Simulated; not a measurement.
# Ru2Se4, PBEsol: a self-consistent calculation at fixed positions

Program: an electronic-structure code (development build), plane waves with its own PAW datasets. The cell is a known structure type with other elements put in, at an estimated volume. It was generated, and needn't be a real material.

## Input

Lengths are in Å, energies in eV and positions fractional. Keys for the starting density, mixing and convergence are left out.

```yaml
crystal:
  lattice:
    - [5.720211, 0.0, 0.0]
    - [0.0, 5.657899, 0.0]
    - [-0.480572, 0.0, 4.109492]
  atoms:
    - { symbol: Ru, position: [0.0, 0.0, 0.0] }
    - { symbol: Ru, position: [0.5, 0.5, 0.5] }
    - { symbol: Se, position: [0.3, 0.3, 0.044] }
    - { symbol: Se, position: [0.2, 0.8, 0.456] }
    - { symbol: Se, position: [0.7, 0.7, 0.956] }
    - { symbol: Se, position: [0.8, 0.2, 0.544] }
kpoints:
  mp_grid: { grid: [3, 3, 5], shift: [0.0, 0.5, 0.0] }
magnetization:
  spin_polarized: false
scf:
  occupations: { method: fermi_dirac }
  lower_state_search: "off"
hamiltonian:
  pseudopotentials: { kind: paw }
  xc: pbesol
basis:
  ecutwfc: 420
```

## Result

- Free energy: -33329.1755 eV per cell, -5554.8626 eV per atom (its zero depends on the PAW datasets)
- Energy extrapolated to zero smearing: -33329.0938 eV per cell
- Valence electrons: 96
- k-points at the start of the run: 16
- Spin: not polarised

Electrons near each atom are the smooth valence density's integral over a sphere (radii in Å: Ru 1.40, Se 1.40). The spheres may overlap, only waves up to 11 Å⁻¹ are summed, and the values aren't ionic charges.

| Atom | Electrons |
|---|---|
| Ru 1 | 15.22 |
| Ru 2 | 15.22 |
| Se 3 | 15.05 |
| Se 4 | 15.05 |
| Se 5 | 15.05 |
| Se 6 | 15.05 |

Long-wave Fourier components of the smooth valence density, as its integral over the cell times exp(-iG·r), in electrons:

| h k l | d, Å | Re | Im |
|---|---|---|---|
| 1 1 0 | 4.009 | 28.4 | 0.00 |
| 1 -1 0 | 4.009 | 28.4 | 0.00 |
| 1 0 -1 | 3.530 | 20.1 | 0.00 |
| 0 1 1 | 3.325 | 7.25 | 0.00 |
| 0 1 -1 | 3.325 | 7.25 | 0.00 |
| 1 0 1 | 3.160 | -4.78 | 0.00 |
| 1 1 -1 | 2.995 | -41.0 | 0.00 |
| 1 -1 -1 | 2.995 | 41.0 | 0.00 |
| 2 0 0 | 2.841 | -15.5 | 0.00 |
| 0 2 0 | 2.829 | -15.5 | 0.00 |
| 1 1 1 | 2.759 | -32.2 | 0.00 |
| 1 -1 1 | 2.759 | 32.2 | 0.00 |
| 2 1 0 | 2.539 | 21.5 | 0.00 |
| 2 -1 0 | 2.539 | -21.5 | 0.00 |

This state isn't known to be the ground state.
